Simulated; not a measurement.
# K3S4Hf2, PBE: a self-consistent calculation at fixed positions

Program: an electronic-structure code (development build), plane waves with its own PAW datasets. The cell is a crystal's, with a point defect. It was generated, and needn't be a real material.

## Input

Lengths are in Å, energies in eV and positions fractional. Keys for the starting density, mixing and convergence are left out.

```yaml
crystal:
  lattice:
    - [0.059161, -0.102283, 6.272433]
    - [7.080312, 0.012556, 0.06583]
    - [3.522134, 6.2308, -3.20807]
  atoms:
    - { symbol: K, position: [0.139656, 0.185948, 0.29856] }
    - { symbol: K, position: [0.351814, 0.48969, 0.710447] }
    - { symbol: K, position: [0.64708, 0.514962, 0.291035] }
    - { symbol: S, position: [0.89045, 0.296036, 0.798944] }
    - { symbol: S, position: [0.113175, 0.691624, 0.214379] }
    - { symbol: S, position: [0.615247, 0.083841, 0.213196] }
    - { symbol: S, position: [0.390038, 0.911396, 0.778181] }
    - { symbol: Hf, position: [0.257577, 0.006774, 0.003629] }
    - { symbol: Hf, position: [0.75301, 0.990029, 0.004886] }
kpoints:
  mp_grid: { grid: [3, 3, 3], shift: [0.5, 0.0, 0.0] }
magnetization:
  spin_polarized: false
scf:
  occupations: { method: fermi_dirac }
  lower_state_search: "off"
hamiltonian:
  pseudopotentials: { kind: paw }
  xc: pbe
basis:
  ecutwfc: 420
```

## Result

- Free energy: -39673.7963 eV per cell, -4408.1996 eV per atom (its zero depends on the PAW datasets)
- Energy extrapolated to zero smearing: -39673.7006 eV per cell
- Valence electrons: 103
- k-points at the start of the run: 14
- Spin: not polarised

Electrons near each atom are the smooth valence density's integral over a sphere (radii in Å: K 1.40, S 1.32, Hf 1.40). The spheres may overlap, only waves up to 11 Å⁻¹ are summed, and the values aren't ionic charges.

| Atom | Electrons |
|---|---|
| K 1 | 7.87 |
| K 2 | 7.86 |
| K 3 | 7.86 |
| S 4 | 5.46 |
| S 5 | 5.44 |
| S 6 | 5.48 |
| S 7 | 5.39 |
| Hf 8 | 24.21 |
| Hf 9 | 24.24 |

Long-wave Fourier components of the smooth valence density, as its integral over the cell times exp(-iG·r), in electrons:

| h k l | d, Å | Re | Im |
|---|---|---|---|
| 0 0 1 | 6.171 | 45.1 | -8.37 |
| 0 1 1 | 6.152 | 48.8 | -1.80 |
| 0 1 0 | 6.130 | 39.8 | -6.15 |
| 1 0 -1 | 5.666 | -5.65 | 6.62 |
| 1 0 0 | 5.516 | -4.64 | -5.49 |
| 1 1 0 | 4.738 | 1.65 | -5.93 |
| 1 -1 -1 | 4.650 | 4.38 | 5.87 |
| 1 1 -1 | 3.799 | -1.97 | -1.27 |
| 1 -1 -2 | 3.764 | -0.37 | -5.21 |
| 1 1 1 | 3.718 | -4.60 | 4.48 |
| 1 -1 0 | 3.666 | 1.79 | 2.32 |
| 0 1 2 | 3.563 | 47.7 | 2.90 |
| 0 1 -1 | 3.551 | 42.5 | 4.50 |
| 0 2 1 | 3.540 | 20.0 | 4.42 |

This state isn't known to be the ground state.
